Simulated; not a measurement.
# Na2F2, BLYP: a self-consistent calculation at fixed positions

Program: an electronic-structure code (development build), plane waves with its own PAW datasets. The cell is a known structure type with other elements put in, at an estimated volume, with no exact symmetry. It was generated, and needn't be a real material.

## Input

Lengths are in Å, energies in eV and positions fractional. Keys for the starting density, mixing and convergence are left out.

```yaml
crystal:
  lattice:
    - [-2.25798564, 4.50529634, 2.23254017]
    - [2.2815833, -0.0030347, 2.26220722]
    - [2.27020943, 2.25459098, 0.00833917]
  atoms:
    - { symbol: Na, position: [0.003795, 0.948241, 0.011112] }
    - { symbol: Na, position: [0.494209, 0.469956, 0.032881] }
    - { symbol: F, position: [0.244263, 0.736751, 0.506019] }
    - { symbol: F, position: [0.764983, 0.223981, 0.482115] }
kpoints:
  mp_grid: { grid: [4, 7, 7], shift: [0.0, 0.0, 0.5] }
magnetization:
  spin_polarized: false
scf:
  occupations: { method: fermi_dirac, width: 0.0449 }
  lower_state_search: "off"
hamiltonian:
  pseudopotentials: { kind: paw }
  xc: blyp
basis:
  ecutwfc: 420
```

## Result

- Free energy: -4605.9756 eV per cell, -1151.4939 eV per atom (its zero depends on the PAW datasets)
- Energy extrapolated to zero smearing: -4605.9756 eV per cell
- Valence electrons: 32
- k-points at the start of the run: 99
- Spin: not polarised

Electrons near each atom are the smooth valence density's integral over a sphere (radii in Å: Na 1.40, F 0.96). The spheres may overlap, only waves up to 11 Å⁻¹ are summed, and the values aren't ionic charges.

| Atom | Electrons |
|---|---|
| Na 1 | 8.64 |
| Na 2 | 8.52 |
| F 3 | 6.75 |
| F 4 | 6.74 |

Long-wave Fourier components of the smooth valence density, as its integral over the cell times exp(-iG·r), in electrons:

| h k l | d, Å | Re | Im |
|---|---|---|---|
| 1 0 0 | 5.192 | 0.88 | -0.49 |
| 0 1 1 | 2.741 | -1.41 | 1.54 |
| 0 1 0 | 2.726 | 0.20 | 0.90 |
| 1 0 1 | 2.720 | 0.17 | 0.49 |
| 1 -1 0 | 2.619 | 2.05 | -1.56 |
| 1 1 1 | 2.614 | 2.27 | 0.22 |
| 0 0 1 | 2.601 | 2.23 | -2.11 |
| 2 0 0 | 2.596 | 2.42 | 0.74 |
| 1 -1 -1 | 2.270 | 20.3 | -2.99 |
| 2 0 1 | 2.254 | 20.6 | -1.64 |
| 1 1 0 | 2.251 | 20.2 | 3.86 |
| 2 -1 0 | 2.079 | -1.73 | -1.11 |
| 2 1 1 | 2.068 | -0.23 | 0.82 |
| 1 0 -1 | 2.065 | -0.99 | -0.98 |

This state isn't known to be the ground state.
